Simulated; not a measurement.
# LaFe2As2, r2SCAN: a self-consistent calculation at fixed positions

Program: an electronic-structure code (development build), plane waves with its own PAW datasets. The cell is a known structure type with other elements put in, then strained and with its atoms displaced. It was generated, and needn't be a real material.

## Input

Lengths are in Å, energies in eV and positions fractional. Keys for the starting density, mixing and convergence are left out.

```yaml
crystal:
  lattice:
    - [-2.850141, 2.808713, 0.027581]
    - [-0.000484, 2.86969, 6.212188]
    - [2.833679, 2.792069, 0.034609]
  atoms:
    - { symbol: La, position: [0.000182, 0.001112, 0.985933] }
    - { symbol: Fe, position: [0.733954, 0.504691, 0.248521] }
    - { symbol: Fe, position: [0.242751, 0.50137, 0.751136] }
    - { symbol: As, position: [0.64379, 0.732407, 0.637019] }
    - { symbol: As, position: [0.37468, 0.271447, 0.362112] }
kpoints:
  mp_grid: { grid: [5, 3, 5], shift: [0.5, 0.0, 0.0] }
magnetization:
  spin_polarized: false
scf:
  occupations: { method: fermi_dirac }
  lower_state_search: "off"
hamiltonian:
  pseudopotentials: { kind: paw }
  xc: r2scan
basis:
  ecutwfc: 500
```

## Result

- Free energy: -24967.3625 eV per cell, -4993.4725 eV per atom (its zero depends on the PAW datasets)
- Energy extrapolated to zero smearing: -24967.2534 eV per cell
- Valence electrons: 73
- k-points at the start of the run: 38
- Spin: not polarised

Electrons near each atom are the smooth valence density's integral over a sphere (radii in Å: La 1.40, Fe 1.40, As 1.40). The spheres may overlap, only waves up to 11 Å⁻¹ are summed, and the values aren't ionic charges.

| Atom | Electrons |
|---|---|
| La 1 | 8.15 |
| Fe 2 | 15.71 |
| Fe 3 | 15.71 |
| As 4 | 14.31 |
| As 5 | 14.30 |

Long-wave Fourier components of the smooth valence density, as its integral over the cell times exp(-iG·r), in electrons:

| h k l | d, Å | Re | Im |
|---|---|---|---|
| 0 1 0 | 6.180 | -24.4 | 0.54 |
| 1 1 0 | 3.822 | -9.21 | 1.05 |
| 0 1 1 | 3.806 | -9.98 | 0.61 |
| 1 0 0 | 3.791 | -10.4 | 0.83 |
| 0 0 1 | 3.767 | -9.24 | 0.46 |
| 0 2 0 | 3.090 | 7.43 | -0.46 |
| 1 2 0 | 2.891 | 19.7 | -1.39 |
| 0 2 1 | 2.887 | 19.4 | -0.05 |
| 1 -1 0 | 2.850 | 20.4 | -0.63 |
| 1 0 -1 | 2.842 | 0.80 | -3.12 |
| 0 1 -1 | 2.837 | 19.2 | -0.57 |
| 1 1 1 | 2.800 | 0.68 | -2.25 |
| 1 -1 -1 | 2.584 | 21.8 | 1.76 |
| 1 1 -1 | 2.579 | 21.2 | 1.02 |

This state isn't known to be the ground state.
